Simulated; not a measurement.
# Sb2Au2K4, PBE: a self-consistent calculation at fixed positions

Program: an electronic-structure code (development build), plane waves with its own PAW datasets. The cell is a known structure type with other elements put in, then strained and with its atoms displaced. It was generated, and needn't be a real material.

## Input

Lengths are in Å, energies in eV and positions fractional. Keys for the starting density, mixing and convergence are left out.

```yaml
crystal:
  lattice:
    - [5.250637, 4.180504, 0.149457]
    - [5.147243, -4.053634, -0.031269]
    - [-0.074398, -0.139595, -6.376578]
  atoms:
    - { symbol: Sb, position: [0.234747, 0.80976, 0.753898] }
    - { symbol: Sb, position: [0.753699, 0.189797, 0.239956] }
    - { symbol: Au, position: [0.510577, 0.503754, 0.002878] }
    - { symbol: Au, position: [0.514565, 0.473691, 0.450547] }
    - { symbol: K, position: [0.658968, 0.961709, 0.771011] }
    - { symbol: K, position: [0.316097, 0.008421, 0.201746] }
    - { symbol: K, position: [0.978899, 0.661292, 0.308891] }
    - { symbol: K, position: [0.066436, 0.314864, 0.699464] }
kpoints:
  mp_grid: { grid: [3, 3, 3], shift: [0.5, 0.0, 0.0] }
magnetization:
  spin_polarized: false
scf:
  occupations: { method: fermi_dirac }
  lower_state_search: "off"
hamiltonian:
  pseudopotentials: { kind: paw }
  xc: pbe
basis:
  ecutwfc: 420
```

## Result

- Free energy: -45421.8468 eV per cell, -5677.7308 eV per atom (its zero depends on the PAW datasets)
- Energy extrapolated to zero smearing: -45421.8462 eV per cell
- Valence electrons: 104
- k-points at the start of the run: 14
- Spin: not polarised

Electrons near each atom are the smooth valence density's integral over a sphere (radii in Å: Sb 1.40, Au 1.40, K 1.40). The spheres may overlap, only waves up to 11 Å⁻¹ are summed, and the values aren't ionic charges.

| Atom | Electrons |
|---|---|
| Sb 1 | 13.12 |
| Sb 2 | 13.20 |
| Au 3 | 17.78 |
| Au 4 | 17.78 |
| K 5 | 7.86 |
| K 6 | 7.86 |
| K 7 | 7.84 |
| K 8 | 7.84 |

Long-wave Fourier components of the smooth valence density, as the integral over the cell of the density times exp(-iG·r), in electrons:

| h k l | d, Å | Re | Im |
|---|---|---|---|
| 1 0 0 | 6.527 | -25.2 | 0.05 |
| 0 1 0 | 6.376 | -16.0 | -1.44 |
| 0 0 1 | 6.371 | 0.12 | -4.99 |
| 1 1 0 | 5.197 | 37.6 | -0.18 |
| 1 0 -1 | 4.673 | -22.4 | -4.85 |
| 0 1 1 | 4.553 | -9.05 | 8.03 |
| 0 1 -1 | 4.462 | 17.6 | -3.35 |
| 1 0 1 | 4.453 | 9.47 | 3.96 |
| 1 -1 0 | 4.113 | 1.53 | -4.41 |
| 1 1 -1 | 4.072 | -3.07 | 3.15 |
| 1 1 1 | 3.984 | 8.92 | -10.4 |
| 1 -1 -1 | 3.526 | 13.4 | 3.56 |
| 1 -1 1 | 3.389 | -12.6 | 0.43 |
| 2 0 0 | 3.264 | 9.02 | -8.83 |

This state isn't known to be the ground state.
